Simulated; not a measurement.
# Si4Ir4Er4, a composed functional: a self-consistent calculation at fixed positions

Program: an electronic-structure code (development build), plane waves with its own PAW datasets. The cell is strained, with displaced atoms. It was generated, and needn't be a real material.

## Input

Lengths are in Å, energies in eV and positions fractional. Keys for the starting density, mixing and convergence are left out.

```yaml
crystal:
  lattice:
    - [6.762758, 0.09104, 0.070092]
    - [0.056226, 4.111085, -0.084517]
    - [0.077477, -0.151266, 7.184662]
  atoms:
    - { symbol: Si, position: [0.262257, 0.25336, 0.375217] }
    - { symbol: Si, position: [0.252609, 0.753044, 0.86855] }
    - { symbol: Si, position: [0.747641, 0.244763, 0.128744] }
    - { symbol: Si, position: [0.743808, 0.749992, 0.630396] }
    - { symbol: Ir, position: [0.157466, 0.253243, 0.070368] }
    - { symbol: Ir, position: [0.341194, 0.745885, 0.582738] }
    - { symbol: Ir, position: [0.664085, 0.255135, 0.44838] }
    - { symbol: Ir, position: [0.847716, 0.750487, 0.934707] }
    - { symbol: Er, position: [0.019926, 0.265678, 0.70348] }
    - { symbol: Er, position: [0.490668, 0.744744, 0.187864] }
    - { symbol: Er, position: [0.513163, 0.260631, 0.807774] }
    - { symbol: Er, position: [0.985092, 0.740673, 0.306795] }
kpoints:
  mp_grid: { grid: [3, 5, 3], shift: [0.5, 0.0, 0.0] }
magnetization:
  spin_polarized: false
scf:
  occupations: { method: fermi_dirac }
  lower_state_search: "off"
hamiltonian:
  pseudopotentials: { kind: paw }
  xc: { exchange: { rpbe: 0.69, pbe: 0.31 }, correlation: pbesol }
basis:
  ecutwfc: 420
```

## Result

- Free energy: -98837.3220 eV per cell, -8236.4435 eV per atom (its zero depends on the PAW datasets)
- Energy extrapolated to zero smearing: -98836.2992 eV per cell
- Valence electrons: 172
- k-points at the start of the run: 23
- Spin: not polarised

Electrons near each atom are the smooth valence density's integral over a sphere (radii in Å: Si 1.40, Ir 1.40, Er 1.40). The spheres may overlap, only waves up to 11 Å⁻¹ are summed, and the values aren't ionic charges.

| Atom | Electrons |
|---|---|
| Si 1 | 3.77 |
| Si 2 | 4.17 |
| Si 3 | 3.81 |
| Si 4 | 3.90 |
| Ir 5 | 16.19 |
| Ir 6 | 16.30 |
| Ir 7 | 16.20 |
| Ir 8 | 16.22 |
| Er 9 | 20.30 |
| Er 10 | 20.27 |
| Er 11 | 20.35 |
| Er 12 | 20.26 |

Long-wave Fourier components of the smooth valence density, as its integral over the cell times exp(-iG·r), in electrons:

| h k l | d, Å | Re | Im |
|---|---|---|---|
| 0 0 1 | 7.179 | 1.99 | 3.05 |
| 1 0 0 | 6.760 | 0.44 | -0.15 |
| 1 0 1 | 4.976 | 3.88 | -2.28 |
| 1 0 -1 | 4.868 | 0.66 | 0.35 |
| 0 1 0 | 4.107 | -5.34 | 0.07 |
| 0 1 -1 | 3.631 | -35.9 | 1.61 |
| 0 0 2 | 3.589 | -19.3 | -2.51 |
| 1 1 0 | 3.554 | -1.36 | 0.38 |
| 0 1 1 | 3.502 | 37.1 | -0.53 |
| 1 -1 0 | 3.467 | 0.05 | 0.15 |
| 2 0 0 | 3.380 | 37.5 | -1.00 |
| 1 1 -1 | 3.217 | -26.1 | -2.72 |
| 1 0 2 | 3.200 | -26.0 | 7.06 |
| 1 -1 1 | 3.181 | 27.4 | -0.33 |

This state isn't known to be the ground state.
